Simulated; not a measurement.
# La2Si2Y, PBE: a self-consistent calculation at fixed positions

Program: an electronic-structure code (development build), plane waves with its own PAW datasets. The cell is a known structure type with other elements put in, at an estimated volume. It was generated, and needn't be a real material.

## Input

Lengths are in Å, energies in eV and positions fractional. Keys for the starting density, mixing and convergence are left out.

```yaml
crystal:
  lattice:
    - [0.0, 4.517031, 0.0]
    - [4.517031, 0.0, 0.0]
    - [2.258516, 2.258516, -5.914104]
  atoms:
    - { symbol: La, position: [0.75, 0.25, 0.5] }
    - { symbol: La, position: [0.25, 0.75, 0.5] }
    - { symbol: Si, position: [0.378, 0.378, 0.244] }
    - { symbol: Si, position: [0.622, 0.622, 0.756] }
    - { symbol: "Y", position: [0.0, 0.0, 0.0] }
kpoints:
  mp_grid: { grid: [4, 4, 3], shift: [0.0, 0.0, 0.0] }
magnetization:
  spin_polarized: false
scf:
  occupations: { method: fermi_dirac }
  lower_state_search: "off"
hamiltonian:
  pseudopotentials: { kind: paw }
  xc: pbe
basis:
  ecutwfc: 420
```

## Result

- Free energy: -17619.6202 eV per cell, -3523.9240 eV per atom (its zero depends on the PAW datasets)
- Energy extrapolated to zero smearing: -17619.5492 eV per cell
- Valence electrons: 41
- k-points at the start of the run: 17
- Spin: not polarised

Electrons near each atom are the smooth valence density's integral over a sphere (radii in Å: La 1.40, Si 1.40, Y 1.40). The spheres may overlap, only waves up to 11 Å⁻¹ are summed, and the values aren't ionic charges.

| Atom | Electrons |
|---|---|
| La 1 | 8.66 |
| La 2 | 8.66 |
| Si 3 | 3.50 |
| Si 4 | 3.50 |
| Y 5 | 8.71 |

Long-wave Fourier components of the smooth valence density, as its integral over the cell times exp(-iG·r), in electrons:

| h k l | d, Å | Re | Im |
|---|---|---|---|
| 0 0 1 | 5.914 | -7.69 | 0.00 |
| 0 1 1 | 4.220 | 3.98 | 0.00 |
| 1 0 1 | 4.220 | 3.98 | 0.00 |
| 0 1 0 | 4.220 | 3.99 | 0.00 |
| 1 0 0 | 4.220 | 3.99 | 0.00 |
| 1 1 1 | 3.194 | -0.77 | 0.00 |
| 1 -1 0 | 3.194 | -0.77 | 0.00 |
| 0 1 2 | 2.970 | 6.66 | 0.00 |
| 0 1 -1 | 2.970 | 6.66 | 0.00 |
| 1 0 2 | 2.970 | 6.66 | 0.00 |
| 1 0 -1 | 2.970 | 6.66 | 0.00 |
| 0 0 2 | 2.957 | 10.7 | 0.00 |
| 1 1 0 | 2.810 | 11.9 | 0.00 |
| 1 1 2 | 2.810 | 11.9 | 0.00 |

This state isn't known to be the ground state.
